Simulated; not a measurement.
# LiSi3Pd, a composed functional: a self-consistent calculation at fixed positions

Program: an electronic-structure code (development build), plane waves with its own PAW datasets. The cell is strained, with displaced atoms. It was generated, and needn't be a real material.

## Input

Lengths are in Å, energies in eV and positions fractional. Keys for the starting density, mixing and convergence are left out.

```yaml
crystal:
  lattice:
    - [0.025337, 4.206034, 0.039992]
    - [4.213984, 0.025337, -0.026731]
    - [2.153642, 2.064846, -5.247837]
  atoms:
    - { symbol: Li, position: [0.632137, 0.636334, 0.718388] }
    - { symbol: Si, position: [0.73981, 0.282841, 0.466504] }
    - { symbol: Si, position: [0.169228, 0.693106, 0.526593] }
    - { symbol: Pd, position: [0.017915, 0.007752, 0.027719] }
    - { symbol: Si, position: [0.372521, 0.373718, 0.257225] }
kpoints:
  mp_grid: { grid: [3, 3, 2], shift: [0, 0, 0] }
magnetization:
  spin_polarized: false
scf:
  occupations: { method: gaussian, width: 0.0944 }
hamiltonian:
  pseudopotentials: { kind: paw }
  xc: { preset: r2scan0, exx: 0.128 }
basis:
  ecutwfc: 500
```

## Result

The hybrid ran on the mesh above. Its free energy and density were then corrected to a 5×5×4 mesh, by adding the change that an r2SCAN run showed between the two meshes.

- Free energy: -9103.6802 eV per cell, -1820.7360 eV per atom (its zero depends on the PAW datasets)
- Valence electrons: 33
- k-points at the start of the run: 10
- Spin: not polarised

Electrons near each atom are the smooth valence density's integral over a sphere (radii in Å: Li 1.40, Si 1.40, Pd 1.40). The spheres may overlap, only waves up to 11 Å⁻¹ are summed, and the values aren't ionic charges.

| Atom | Electrons |
|---|---|
| Li 1 | 3.16 |
| Si 2 | 3.27 |
| Si 3 | 3.18 |
| Pd 4 | 16.97 |
| Si 5 | 3.36 |

Long-wave Fourier components of the smooth valence density, as its integral over the cell times exp(-iG·r), in electrons:

| h k l | d, Å | Re | Im |
|---|---|---|---|
| 0 0 1 | 5.253 | 9.52 | -3.01 |
| 1 0 0 | 3.930 | 11.8 | -1.05 |
| 0 1 1 | 3.928 | 11.3 | -3.40 |
| 0 1 0 | 3.893 | 10.1 | -0.46 |
| 1 0 1 | 3.878 | 10.6 | -4.34 |
| 1 1 1 | 2.995 | 12.1 | -4.54 |
| 1 -1 0 | 2.958 | 12.5 | -1.17 |
| 1 0 -1 | 2.717 | 12.3 | 0.84 |
| 0 1 2 | 2.711 | 12.2 | -4.50 |
| 0 1 -1 | 2.676 | 13.3 | 1.79 |
| 1 0 2 | 2.666 | 11.5 | -5.22 |
| 0 0 2 | 2.627 | 8.82 | -4.14 |
| 1 1 0 | 2.607 | 10.9 | -2.31 |
| 1 -1 -1 | 2.603 | 11.0 | 0.34 |

This state isn't known to be the ground state.
